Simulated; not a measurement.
# HfF6Rb2, a composed functional: a self-consistent calculation at fixed positions

Program: an electronic-structure code (development build), plane waves with its own PAW datasets. The cell is strained, with displaced atoms. It was generated, and needn't be a real material.

## Input

Lengths are in Å, energies in eV and positions fractional. Keys for the starting density, mixing and convergence are left out.

```yaml
crystal:
  lattice:
    - [5.826301, 0.025258, 0.019477]
    - [-2.891276, 5.165272, -0.086374]
    - [0.015288, -0.069463, 4.695234]
  atoms:
    - { symbol: Hf, position: [0.004794, 0.99739, 0.998349] }
    - { symbol: F, position: [0.164563, 0.829726, 0.206126] }
    - { symbol: F, position: [0.172918, 0.335295, 0.210353] }
    - { symbol: F, position: [0.664374, 0.828256, 0.207834] }
    - { symbol: F, position: [0.841935, 0.171262, 0.799166] }
    - { symbol: F, position: [0.34166, 0.164977, 0.802237] }
    - { symbol: F, position: [0.831912, 0.664758, 0.797749] }
    - { symbol: Rb, position: [0.333142, 0.664521, 0.688049] }
    - { symbol: Rb, position: [0.656978, 0.323463, 0.307003] }
kpoints:
  mp_grid: { grid: [4, 4, 4], shift: [0.0, 0.5, 0.5] }
magnetization:
  spin_polarized: false
scf:
  occupations: { method: fermi_dirac, width: 0.0242 }
  lower_state_search: "off"
hamiltonian:
  pseudopotentials: { kind: paw }
  xc: { exchange: r2scan, correlation: pbesol }
basis:
  ecutwfc: 500
```

## Result

- Free energy: -27197.6956 eV per cell, -3021.9662 eV per atom (its zero depends on the PAW datasets)
- Energy extrapolated to zero smearing: -27197.6956 eV per cell
- Valence electrons: 86
- k-points at the start of the run: 32
- Spin: not polarised

Electrons near each atom are the smooth valence density's integral over a sphere (radii in Å: Hf 1.40, F 0.96, Rb 1.40). The spheres may overlap, only waves up to 11 Å⁻¹ are summed, and the values aren't ionic charges.

| Atom | Electrons |
|---|---|
| Hf 1 | 24.82 |
| F 2 | 6.82 |
| F 3 | 6.80 |
| F 4 | 6.79 |
| F 5 | 6.81 |
| F 6 | 6.81 |
| F 7 | 6.82 |
| Rb 8 | 7.48 |
| Rb 9 | 7.48 |

Long-wave Fourier components of the smooth valence density, as its integral over the cell times exp(-iG·r), in electrons:

| h k l | d, Å | Re | Im |
|---|---|---|---|
| 0 1 0 | 5.176 | 21.5 | 0.23 |
| 1 0 0 | 5.096 | 21.1 | -0.96 |
| 1 -1 0 | 5.058 | 21.7 | -1.18 |
| 0 0 1 | 4.694 | 27.7 | -0.15 |
| 0 1 -1 | 3.529 | 20.5 | 0.00 |
| 1 -1 1 | 3.476 | 24.1 | -1.65 |
| 1 0 -1 | 3.467 | 24.4 | -0.93 |
| 1 0 1 | 3.438 | 19.8 | 0.32 |
| 0 1 1 | 3.427 | 24.1 | 0.11 |
| 1 -1 -1 | 3.406 | 20.0 | -1.27 |
| 1 1 0 | 2.980 | 14.4 | 0.22 |
| 1 -2 0 | 2.958 | 14.3 | -1.80 |
| 2 -1 0 | 2.913 | 14.1 | -0.38 |
| 0 2 0 | 2.588 | -3.68 | 0.06 |

This state isn't known to be the ground state.
